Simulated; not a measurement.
# N4Si2Zr3, revPBE: a self-consistent calculation at fixed positions

Program: an electronic-structure code (development build), plane waves with its own PAW datasets. The cell is a known structure type with other elements put in, at an estimated volume. It was generated, and needn't be a real material.

## Input

Lengths are in Å, energies in eV and positions fractional. Keys for the starting density, mixing and convergence are left out.

```yaml
crystal:
  lattice:
    - [3.057227, 5.295268, 0.0]
    - [-3.057227, 5.295268, 0.0]
    - [0.0, 0.0, 3.819134]
  atoms:
    - { symbol: "N", position: [0.0, 0.0, 0.5] }
    - { symbol: "N", position: [0.249, 0.751, 0.0] }
    - { symbol: "N", position: [0.751, 0.0, 0.0] }
    - { symbol: "N", position: [0.0, 0.249, 0.0] }
    - { symbol: Si, position: [0.3333, 0.3334, 0.0] }
    - { symbol: Si, position: [0.6667, 0.6666, 0.0] }
    - { symbol: Zr, position: [0.58, 0.42, 0.5] }
    - { symbol: Zr, position: [0.42, 0.0, 0.5] }
    - { symbol: Zr, position: [0.0, 0.58, 0.5] }
kpoints:
  mp_grid: { grid: [4, 4, 5], shift: [0.0, 0.0, 0.5] }
magnetization:
  spin_polarized: false
scf:
  occupations: { method: gaussian, width: 0.1762 }
  lower_state_search: "off"
hamiltonian:
  pseudopotentials: { kind: paw }
  xc: revpbe
basis:
  ecutwfc: 420
```

## Result

- Free energy: -15374.8344 eV per cell, -1708.3149 eV per atom (its zero depends on the PAW datasets)
- Energy extrapolated to zero smearing: -15374.7880 eV per cell
- Valence electrons: 64
- k-points at the start of the run: 21
- Spin: not polarised

Electrons near each atom are the smooth valence density's integral over a sphere (radii in Å: N 1.02, Si 1.40, Zr 1.40). The spheres may overlap, only waves up to 11 Å⁻¹ are summed, and the values aren't ionic charges.

| Atom | Electrons |
|---|---|
| N 1 | 4.36 |
| N 2 | 4.39 |
| N 3 | 4.39 |
| N 4 | 4.39 |
| Si 5 | 3.75 |
| Si 6 | 3.75 |
| Zr 7 | 10.12 |
| Zr 8 | 10.12 |
| Zr 9 | 10.12 |

Long-wave Fourier components of the smooth valence density, as its integral over the cell times exp(-iG·r), in electrons:

| h k l | d, Å | Re | Im |
|---|---|---|---|
| 0 1 0 | 5.295 | -0.76 | 0.00 |
| 1 0 0 | 5.295 | -0.76 | 0.00 |
| 1 1 0 | 5.295 | -0.76 | 0.00 |
| 0 0 1 | 3.819 | -11.1 | 0.00 |
| 0 1 1 | 3.098 | 3.50 | 0.00 |
| 0 1 -1 | 3.098 | 3.50 | 0.00 |
| 1 0 1 | 3.098 | 3.50 | 0.00 |
| 1 0 -1 | 3.098 | 3.50 | 0.00 |
| 1 1 1 | 3.098 | 3.50 | 0.00 |
| 1 1 -1 | 3.098 | 3.50 | 0.00 |
| 1 -1 0 | 3.057 | -4.76 | -4.23 |
| 1 2 0 | 3.057 | -4.76 | -4.23 |
| 2 1 0 | 3.057 | -4.76 | 4.23 |
| 0 2 0 | 2.648 | 9.68 | 0.00 |

This state isn't known to be the ground state.
